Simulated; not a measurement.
# NpAs, HSE06: a self-consistent calculation at fixed positions

Program: an electronic-structure code (development build), plane waves with its own PAW datasets. The cell matches entry 1540223 of the Crystallography Open Database, at 1.026 times its volume per atom.

## Input

Lengths are in Å, energies in eV and positions fractional. Keys for the starting density, mixing and convergence are left out.

```yaml
crystal:
  lattice:
    - [0.0, 2.935868, 2.935868]
    - [2.935868, 0.0, 2.935868]
    - [2.935868, 2.935868, 0.0]
  atoms:
    - { symbol: Np, position: [0.5, 0.5, 0.5] }
    - { symbol: As, position: [0.0, 0.0, 0.0] }
kpoints:
  mp_grid: { grid: [3, 3, 3], shift: [0, 0, 0] }
magnetization:
  spin_polarized: false
scf:
  occupations: { method: cold, width: 0.0714 }
hamiltonian:
  pseudopotentials: { kind: paw }
  xc: hse06
basis:
  ecutwfc: 420
```

## Result

The hybrid ran on the mesh above. Its free energy and density were then corrected to a 5×5×5 mesh, by adding the change that a PBE run showed between the two meshes.

- Free energy: -19420.7307 eV per cell, -9710.3654 eV per atom (its zero depends on the PAW datasets)
- Valence electrons: 30
- Spin: not polarised

Electrons near each atom are the smooth valence density's integral over a sphere (radii in Å: Np 1.40, As 1.40). The spheres may overlap, only waves up to 11 Å⁻¹ are summed, and the values aren't ionic charges.

| Atom | Electrons |
|---|---|
| Np 1 | 11.97 |
| As 2 | 14.32 |

Long-wave Fourier components of the smooth valence density, as the integral over the cell of the density times exp(-iG·r), in electrons:

| h k l | d, Å | Re | Im |
|---|---|---|---|
| 0 0 1 | 3.390 | 3.35 | 0.00 |
| 0 1 0 | 3.390 | 3.35 | 0.00 |
| 1 0 0 | 3.390 | 3.35 | 0.00 |
| 1 1 1 | 3.390 | 3.35 | 0.00 |
| 0 1 1 | 2.936 | 16.1 | 0.00 |
| 1 0 1 | 2.936 | 16.3 | 0.00 |
| 1 1 0 | 2.936 | 16.3 | 0.00 |
| 0 1 -1 | 2.076 | 10.5 | 0.00 |
| 1 0 -1 | 2.076 | 10.6 | 0.00 |
| 1 1 2 | 2.076 | 10.6 | 0.00 |
| 1 2 1 | 2.076 | 10.6 | 0.00 |
| 1 -1 0 | 2.076 | 10.6 | 0.00 |
| 2 1 1 | 2.076 | 10.5 | 0.00 |
| 0 1 2 | 1.770 | 4.24 | 0.00 |

A later search on this cell and these settings reached a state 118 meV per atom lower, so the state above isn't the ground state.
